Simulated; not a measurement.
# Zn2PdCu, PBE: a self-consistent calculation at fixed positions

Program: an electronic-structure code (development build), plane waves with its own PAW datasets. The cell is a known structure type with other elements put in, then strained and with its atoms displaced. It was generated, and needn't be a real material.

## Input

Lengths are in Å, energies in eV and positions fractional. Keys for the starting density, mixing and convergence are left out.

```yaml
crystal:
  lattice:
    - [-0.026028, 2.892056, 2.963559]
    - [3.062912, -0.000718, 2.938249]
    - [3.152257, 2.956091, -0.090063]
  atoms:
    - { symbol: Zn, position: [0.241369, 0.273069, 0.253186] }
    - { symbol: Zn, position: [0.760062, 0.748277, 0.73871] }
    - { symbol: Pd, position: [0.989667, 0.9955, 0.999223] }
    - { symbol: Cu, position: [0.472432, 0.521048, 0.499438] }
kpoints:
  mp_grid: { grid: [5, 5, 5], shift: [0.5, 0.5, 0.5] }
magnetization:
  spin_polarized: false
scf:
  occupations: { method: fermi_dirac }
  lower_state_search: "off"
hamiltonian:
  pseudopotentials: { kind: paw }
  xc: pbe
basis:
  ecutwfc: 420
```

## Result

- Free energy: -20237.2368 eV per cell, -5059.3092 eV per atom (its zero depends on the PAW datasets)
- Energy extrapolated to zero smearing: -20237.2197 eV per cell
- Valence electrons: 61
- k-points at the start of the run: 63
- Spin: not polarised

Electrons near each atom are the smooth valence density's integral over a sphere (radii in Å: Zn 1.40, Pd 1.40, Cu 1.40). The spheres may overlap, only waves up to 11 Å⁻¹ are summed, and the values aren't ionic charges.

| Atom | Electrons |
|---|---|
| Zn 1 | 11.53 |
| Zn 2 | 11.51 |
| Pd 3 | 17.51 |
| Cu 4 | 18.65 |

Long-wave Fourier components of the smooth valence density, as its integral over the cell times exp(-iG·r), in electrons:

| h k l | d, Å | Re | Im |
|---|---|---|---|
| 0 0 1 | 3.569 | -3.30 | -0.01 |
| 1 0 0 | 3.467 | -1.26 | -1.84 |
| 0 1 0 | 3.435 | -3.83 | 2.50 |
| 1 1 1 | 3.431 | -1.44 | 0.52 |
| 0 1 1 | 3.118 | 9.63 | -0.79 |
| 1 1 0 | 2.994 | 9.33 | 2.91 |
| 1 0 1 | 2.924 | 8.94 | 2.99 |
| 1 0 -1 | 2.201 | 34.1 | 2.16 |
| 1 1 2 | 2.155 | 33.6 | 1.14 |
| 1 2 1 | 2.120 | 32.9 | -1.52 |
| 0 1 -1 | 2.114 | 33.0 | -2.65 |
| 1 -1 0 | 2.111 | 32.4 | 4.68 |
| 2 1 1 | 2.070 | 32.1 | 3.11 |
| 0 1 2 | 1.897 | -1.96 | 1.60 |

This state isn't known to be the ground state.
